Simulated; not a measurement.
# Ta7C7, PBEsol: a self-consistent calculation at fixed positions

Program: an electronic-structure code (development build), plane waves with its own PAW datasets. The cell is a slab in vacuum. It was generated, and needn't be a real material.

## Input

Lengths are in Å, energies in eV and positions fractional. Keys for the starting density, mixing and convergence are left out.

```yaml
crystal:
  lattice:
    - [3.044914, 0.0, 0.0]
    - [-1.503974, -2.628637, 0.0]
    - [0.0, 0.0, 33.02026374]
  atoms:
    - { symbol: Ta, position: [0.045588, 0.868812, 0.25741769] }
    - { symbol: Ta, position: [0.449645, 0.600558, 0.33312073] }
    - { symbol: Ta, position: [0.761666, 0.225402, 0.40317514] }
    - { symbol: Ta, position: [0.16219, 0.976556, 0.47948889] }
    - { symbol: Ta, position: [0.509948, 0.613005, 0.55327618] }
    - { symbol: Ta, position: [0.890059, 0.315277, 0.63252195] }
    - { symbol: Ta, position: [0.189539, 0.994561, 0.70635815] }
    - { symbol: C, position: [0.719266, 0.208115, 0.29375231] }
    - { symbol: C, position: [0.150926, 0.969006, 0.37300912] }
    - { symbol: C, position: [0.430625, 0.582208, 0.44209382] }
    - { symbol: C, position: [0.869791, 0.287471, 0.51632849] }
    - { symbol: C, position: [0.219939, 0.943884, 0.59731405] }
    - { symbol: C, position: [0.552542, 0.660517, 0.66538564] }
    - { symbol: C, position: [0.890468, 0.359188, 0.74258231] }
kpoints:
  mp_grid: { grid: [7, 7, 1], shift: [0.0, 0.5, 0.0] }
magnetization:
  spin_polarized: false
scf:
  occupations: { method: fermi_dirac }
  lower_state_search: "off"
hamiltonian:
  pseudopotentials: { kind: paw }
  xc: pbesol
efield:
  axis: 3
  dipole_correction: true
  amplitude: -0.21
basis:
  ecutwfc: 420
```

## Result

- Free energy: -70373.0697 eV per cell, -5026.6478 eV per atom (its zero depends on the PAW datasets)
- Energy extrapolated to zero smearing: -70372.9669 eV per cell
- Valence electrons: 119
- k-points at the start of the run: 25
- Spin: not polarised

Electrons near each atom are the smooth valence density's integral over a sphere (radii in Å: Ta 1.40, C 1.06). The spheres may overlap, only waves up to 11 Å⁻¹ are summed, and the values aren't ionic charges.

| Atom | Electrons |
|---|---|
| Ta 1 | 11.52 |
| Ta 2 | 12.00 |
| Ta 3 | 12.42 |
| Ta 4 | 12.15 |
| Ta 5 | 11.87 |
| Ta 6 | 12.30 |
| Ta 7 | 11.92 |
| C 8 | 4.25 |
| C 9 | 4.51 |
| C 10 | 4.28 |
| C 11 | 4.34 |
| C 12 | 4.20 |
| C 13 | 4.33 |
| C 14 | 3.67 |

Long-wave Fourier components of the smooth valence density, as its integral over the cell times exp(-iG·r), in electrons:

| h k l | d, Å | Re | Im |
|---|---|---|---|
| 0 0 1 | 33.020 | -71.8 | -4.88 |
| 0 0 2 | 16.510 | -5.56 | 0.50 |
| 0 0 3 | 11.007 | 23.4 | 2.76 |
| 0 0 4 | 8.255 | 4.19 | 2.40 |
| 0 0 5 | 6.604 | -12.2 | -4.30 |
| 0 0 6 | 5.503 | -3.43 | -2.78 |
| 0 0 7 | 4.717 | 5.14 | 5.78 |
| 0 0 8 | 4.128 | 7.22 | 0.73 |
| 0 0 9 | 3.669 | -6.82 | -3.13 |
| 0 0 10 | 3.302 | -4.70 | -3.74 |
| 0 0 11 | 3.002 | 6.53 | 4.19 |
| 0 0 12 | 2.752 | 0.26 | 10.0 |
| 1 0 0 | 2.643 | 4.30 | -2.93 |
| 1 0 1 | 2.635 | 2.56 | 3.56 |

This state isn't known to be the ground state.
